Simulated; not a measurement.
# Sr2B3SiIr4, r2SCAN: a self-consistent calculation at fixed positions

Program: an electronic-structure code (development build), plane waves with its own PAW datasets. The cell is a crystal's, with a point defect. It was generated, and needn't be a real material.

## Input

Lengths are in Å, energies in eV and positions fractional. Keys for the starting density, mixing and convergence are left out.

```yaml
crystal:
  lattice:
    - [-0.007454, 4.905298, 3.118249]
    - [0.034986, -4.860901, 3.048975]
    - [5.474315, -0.046395, -3.059121]
  atoms:
    - { symbol: Sr, position: [0.993587, 0.00631, 0.013861] }
    - { symbol: Sr, position: [0.769191, 0.260687, 0.504452] }
    - { symbol: B, position: [0.341928, 0.700284, 0.019982] }
    - { symbol: B, position: [0.662321, 0.311544, 0.013155] }
    - { symbol: Si, position: [0.42678, 0.574401, 0.505809] }
    - { symbol: B, position: [0.088603, 0.933852, 0.505985] }
    - { symbol: Ir, position: [0.369726, 0.332241, 0.705125] }
    - { symbol: Ir, position: [0.635066, 0.633126, 0.276463] }
    - { symbol: Ir, position: [0.360796, 0.865957, 0.746361] }
    - { symbol: Ir, position: [0.105764, 0.602951, 0.230017] }
kpoints:
  mp_grid: { grid: [4, 4, 4], shift: [0.0, 0.5, 0.5] }
magnetization:
  spin_polarized: false
scf:
  occupations: { method: fermi_dirac }
  lower_state_search: "off"
hamiltonian:
  pseudopotentials: { kind: paw }
  xc: r2scan
basis:
  ecutwfc: 500
```

## Result

- Free energy: -56019.1365 eV per cell, -5601.9136 eV per atom (its zero depends on the PAW datasets)
- Energy extrapolated to zero smearing: -56019.0928 eV per cell
- Valence electrons: 101
- k-points at the start of the run: 32
- Spin: not polarised

Electrons near each atom are the smooth valence density's integral over a sphere (radii in Å: Sr 1.40, B 1.15, Si 1.40, Ir 1.40). The spheres may overlap, only waves up to 11 Å⁻¹ are summed, and the values aren't ionic charges.

| Atom | Electrons |
|---|---|
| Sr 1 | 8.08 |
| Sr 2 | 8.11 |
| B 3 | 2.76 |
| B 4 | 2.85 |
| Si 5 | 5.30 |
| B 6 | 3.23 |
| Ir 7 | 16.53 |
| Ir 8 | 16.37 |
| Ir 9 | 16.43 |
| Ir 10 | 16.33 |

Long-wave Fourier components of the smooth valence density, as its integral over the cell times exp(-iG·r), in electrons:

| h k l | d, Å | Re | Im |
|---|---|---|---|
| 0 0 1 | 5.488 | -5.43 | -1.00 |
| 1 -1 0 | 4.883 | -0.33 | -2.52 |
| 1 0 0 | 4.740 | -11.2 | -13.6 |
| 1 0 -1 | 4.729 | -11.8 | 15.7 |
| 0 1 0 | 4.707 | -12.8 | 11.3 |
| 0 1 -1 | 4.663 | -11.5 | -14.6 |
| 1 -1 -1 | 3.664 | -2.61 | 2.10 |
| 1 -1 1 | 3.632 | 3.77 | -0.09 |
| 1 1 -1 | 3.083 | 0.32 | -0.46 |
| 0 1 1 | 3.006 | 19.4 | 21.3 |
| 1 0 1 | 3.005 | 22.5 | -17.4 |
| 1 0 -2 | 2.997 | 22.9 | 17.0 |
| 0 1 -2 | 2.971 | 20.4 | -18.1 |
| 2 -1 -1 | 2.803 | -1.17 | -3.23 |

This state isn't known to be the ground state.
